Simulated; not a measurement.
# N4O6Tl, PBEsol: a self-consistent calculation at fixed positions

Program: an electronic-structure code (development build), plane waves with its own PAW datasets. The cell is a known structure type with other elements put in, then strained and with its atoms displaced. It was generated, and needn't be a real material.

## Input

Lengths are in Å, energies in eV and positions fractional. Keys for the starting density, mixing and convergence are left out.

```yaml
crystal:
  lattice:
    - [3.861618, 2.110732, 2.96589]
    - [-3.8318, 2.084583, 2.947656]
    - [-0.007737, -4.226508, 2.979074]
  atoms:
    - { symbol: "N", position: [0.092626, 0.106587, 0.096208] }
    - { symbol: O, position: [0.306714, 0.187359, 0.660138] }
    - { symbol: O, position: [0.643705, 0.285898, 0.170433] }
    - { symbol: O, position: [0.180029, 0.677471, 0.26916] }
    - { symbol: O, position: [0.934451, 0.216159, 0.700358] }
    - { symbol: O, position: [0.709413, 0.912768, 0.195733] }
    - { symbol: O, position: [0.217439, 0.704536, 0.909216] }
    - { symbol: "N", position: [0.08156, 0.131376, 0.579367] }
    - { symbol: "N", position: [0.591537, 0.08518, 0.126243] }
    - { symbol: "N", position: [0.130331, 0.588816, 0.087752] }
    - { symbol: Tl, position: [0.644861, 0.641167, 0.62974] }
kpoints:
  mp_grid: { grid: [4, 4, 4], shift: [0.5, 0.0, 0.5] }
magnetization:
  spin_polarized: false
scf:
  occupations: { method: fermi_dirac }
  lower_state_search: "off"
hamiltonian:
  pseudopotentials: { kind: paw }
  xc: pbesol
basis:
  ecutwfc: 420
```

## Result

- Free energy: -16152.7506 eV per cell, -1468.4319 eV per atom (its zero depends on the PAW datasets)
- Energy extrapolated to zero smearing: -16152.6760 eV per cell
- Valence electrons: 69
- k-points at the start of the run: 32
- Spin: not polarised

Electrons near each atom are the smooth valence density's integral over a sphere (radii in Å: N 1.02, O 0.95, Tl 1.40). The spheres may overlap, only waves up to 11 Å⁻¹ are summed, and the values aren't ionic charges.

| Atom | Electrons |
|---|---|
| N 1 | 4.08 |
| O 2 | 5.84 |
| O 3 | 6.26 |
| O 4 | 6.38 |
| O 5 | 6.22 |
| O 6 | 6.04 |
| O 7 | 6.08 |
| N 8 | 6.43 |
| N 9 | 6.85 |
| N 10 | 7.02 |
| Tl 11 | 11.10 |

Long-wave Fourier components of the smooth valence density, as its integral over the cell times exp(-iG·r), in electrons:

| h k l | d, Å | Re | Im |
|---|---|---|---|
| 1 0 0 | 5.298 | 2.10 | -0.96 |
| 0 1 0 | 5.255 | 2.57 | -0.48 |
| 0 0 1 | 5.171 | 3.11 | -0.74 |
| 1 -1 0 | 3.847 | -0.25 | 5.04 |
| 1 0 -1 | 3.708 | -1.34 | -5.58 |
| 1 0 1 | 3.693 | 4.41 | -1.98 |
| 0 1 -1 | 3.686 | -1.18 | 6.07 |
| 0 1 1 | 3.686 | 5.24 | -1.89 |
| 1 1 0 | 3.625 | 3.86 | -1.06 |
| 1 -1 -1 | 3.091 | -14.8 | -12.9 |
| 1 -1 1 | 3.082 | -15.5 | 14.2 |
| 1 1 -1 | 2.973 | -13.1 | 15.7 |
| 1 1 1 | 2.964 | 22.7 | 10.9 |
| 2 0 0 | 2.649 | -8.85 | -20.8 |

This state isn't known to be the ground state.
